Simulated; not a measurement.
# GeAg2S4Ba, PBE: a self-consistent calculation at fixed positions

Program: an electronic-structure code (development build), plane waves with its own PAW datasets. The cell matches entry 7209358 of the Crystallography Open Database, at 0.980 times its volume per atom.

## Input

Lengths are in Å, energies in eV and positions fractional. Keys for the starting density, mixing and convergence are left out.

```yaml
crystal:
  lattice:
    - [-3.390743, 3.390743, 3.981193]
    - [3.390743, -3.390743, 3.981193]
    - [3.390743, 3.390743, -3.981193]
  atoms:
    - { symbol: Ge, position: [0.5, 0.5, 0.0] }
    - { symbol: Ag, position: [0.75, 0.25, 0.5] }
    - { symbol: Ag, position: [0.25, 0.75, 0.5] }
    - { symbol: S, position: [0.5323, 0.5323, 0.3766] }
    - { symbol: S, position: [0.4677, 0.8443, 0.0] }
    - { symbol: S, position: [0.1557, 0.1557, 0.6234] }
    - { symbol: S, position: [0.8443, 0.4677, 0.0] }
    - { symbol: Ba, position: [0.0, 0.0, 0.0] }
kpoints:
  mp_grid: { grid: [4, 4, 4], shift: [0.5, 0.5, 0.5] }
magnetization:
  spin_polarized: false
scf:
  occupations: { method: fermi_dirac }
  lower_state_search: "off"
hamiltonian:
  pseudopotentials: { kind: paw }
  xc: pbe
basis:
  ecutwfc: 420
```

## Result

- Free energy: -29040.0366 eV per cell, -3630.0046 eV per atom (its zero depends on the PAW datasets)
- Energy extrapolated to zero smearing: -29040.0364 eV per cell
- Valence electrons: 86
- k-points at the start of the run: 11
- Spin: not polarised

Electrons near each atom are the smooth valence density's integral over a sphere (radii in Å: Ge 1.40, Ag 1.40, S 1.32, Ba 1.40). The spheres may overlap, only waves up to 11 Å⁻¹ are summed, and the values aren't ionic charges.

| Atom | Electrons |
|---|---|
| Ge 1 | 13.51 |
| Ag 2 | 18.03 |
| Ag 3 | 18.03 |
| S 4 | 5.43 |
| S 5 | 5.43 |
| S 6 | 5.43 |
| S 7 | 5.43 |
| Ba 8 | 7.34 |

Long-wave Fourier components of the smooth valence density, as its integral over the cell times exp(-iG·r), in electrons:

| h k l | d, Å | Re | Im |
|---|---|---|---|
| 0 1 0 | 5.163 | -9.24 | 0.00 |
| 0 1 -1 | 5.163 | -9.24 | 0.00 |
| 1 0 0 | 5.163 | -9.24 | 0.00 |
| 1 0 -1 | 5.163 | -9.24 | 0.00 |
| 0 0 1 | 4.795 | -11.6 | 0.00 |
| 1 -1 0 | 4.795 | -11.6 | 0.00 |
| 1 1 -1 | 3.981 | -19.4 | 0.00 |
| 1 -1 1 | 3.391 | 32.7 | 0.00 |
| 1 -1 -1 | 3.391 | 32.7 | 0.00 |
| 0 2 -1 | 3.063 | 38.2 | 8.71 |
| 1 1 0 | 3.063 | 38.2 | -8.71 |
| 1 1 -2 | 3.063 | 38.2 | -8.71 |
| 2 0 -1 | 3.063 | 38.2 | 8.71 |
| 0 1 1 | 2.834 | -4.77 | 5.25 |

This state isn't known to be the ground state.
